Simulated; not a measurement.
# O4S6, HSE06: a self-consistent calculation at fixed positions

Program: an electronic-structure code (development build), plane waves with its own PAW datasets. The cell is a known structure type with other elements put in, then strained and with its atoms displaced. It was generated, and needn't be a real material.

## Input

Lengths are in Å, energies in eV and positions fractional. Keys for the starting density, mixing and convergence are left out.

```yaml
crystal:
  lattice:
    - [3.155204, 4.359949, 0.003872]
    - [3.154735, -4.35961, 0.001766]
    - [-0.005724, -0.001547, -6.386007]
  atoms:
    - { symbol: O, position: [0.102955, 0.908481, 0.054206] }
    - { symbol: O, position: [0.911529, 0.105588, 0.542452] }
    - { symbol: S, position: [0.786172, 0.215901, 0.998756] }
    - { symbol: S, position: [0.210329, 0.783281, 0.497198] }
    - { symbol: S, position: [0.06559, 0.397125, 0.171778] }
    - { symbol: S, position: [0.926906, 0.593783, 0.667213] }
    - { symbol: S, position: [0.592199, 0.905224, 0.171027] }
    - { symbol: S, position: [0.419132, 0.079557, 0.677587] }
    - { symbol: O, position: [0.57078, 0.418978, 0.329165] }
    - { symbol: O, position: [0.417423, 0.581509, 0.833427] }
kpoints:
  mp_grid: { grid: [2, 2, 2], shift: [0, 0, 0] }
magnetization:
  spin_polarized: false
scf:
  occupations: { method: fermi_dirac }
hamiltonian:
  pseudopotentials: { kind: paw }
  xc: hse06
basis:
  ecutwfc: 420
```

## Result

The hybrid ran on the mesh above. Its free energy and density were then corrected to a 4×4×3 mesh, by adding the change that a PBE run showed between the two meshes.

- Free energy: -7654.4633 eV per cell, -765.4463 eV per atom (its zero depends on the PAW datasets)
- Valence electrons: 60
- k-points at the start of the run: 8
- Spin: not polarised

Electrons near each atom are the smooth valence density's integral over a sphere (radii in Å: O 0.95, S 1.32). The spheres may overlap, only waves up to 11 Å⁻¹ are summed, and the values aren't ionic charges.

| Atom | Electrons |
|---|---|
| O 1 | 5.22 |
| O 2 | 5.21 |
| S 3 | 5.71 |
| S 4 | 5.66 |
| S 5 | 5.25 |
| S 6 | 5.23 |
| S 7 | 5.04 |
| S 8 | 5.05 |
| O 9 | 5.22 |
| O 10 | 5.22 |

Long-wave Fourier components of the smooth valence density, as its integral over the cell times exp(-iG·r), in electrons:

| h k l | d, Å | Re | Im |
|---|---|---|---|
| 0 0 1 | 6.386 | 0.06 | -0.50 |
| 1 0 0 | 5.112 | 1.84 | -0.30 |
| 0 1 0 | 5.112 | 1.50 | -0.22 |
| 1 -1 0 | 4.360 | -4.89 | 0.44 |
| 1 0 -1 | 3.994 | -3.54 | -0.45 |
| 0 1 -1 | 3.993 | 3.20 | 1.01 |
| 0 1 1 | 3.988 | -2.72 | 0.70 |
| 1 0 1 | 3.987 | 2.51 | -1.04 |
| 1 -1 -1 | 3.602 | 0.17 | 4.10 |
| 1 -1 1 | 3.600 | -0.09 | 2.43 |
| 0 0 2 | 3.193 | 2.23 | -6.23 |
| 1 1 0 | 3.155 | 12.8 | -0.74 |
| 1 1 -1 | 2.831 | 0.51 | -0.03 |
| 1 1 1 | 2.827 | -0.43 | -0.88 |

This state isn't known to be the ground state.
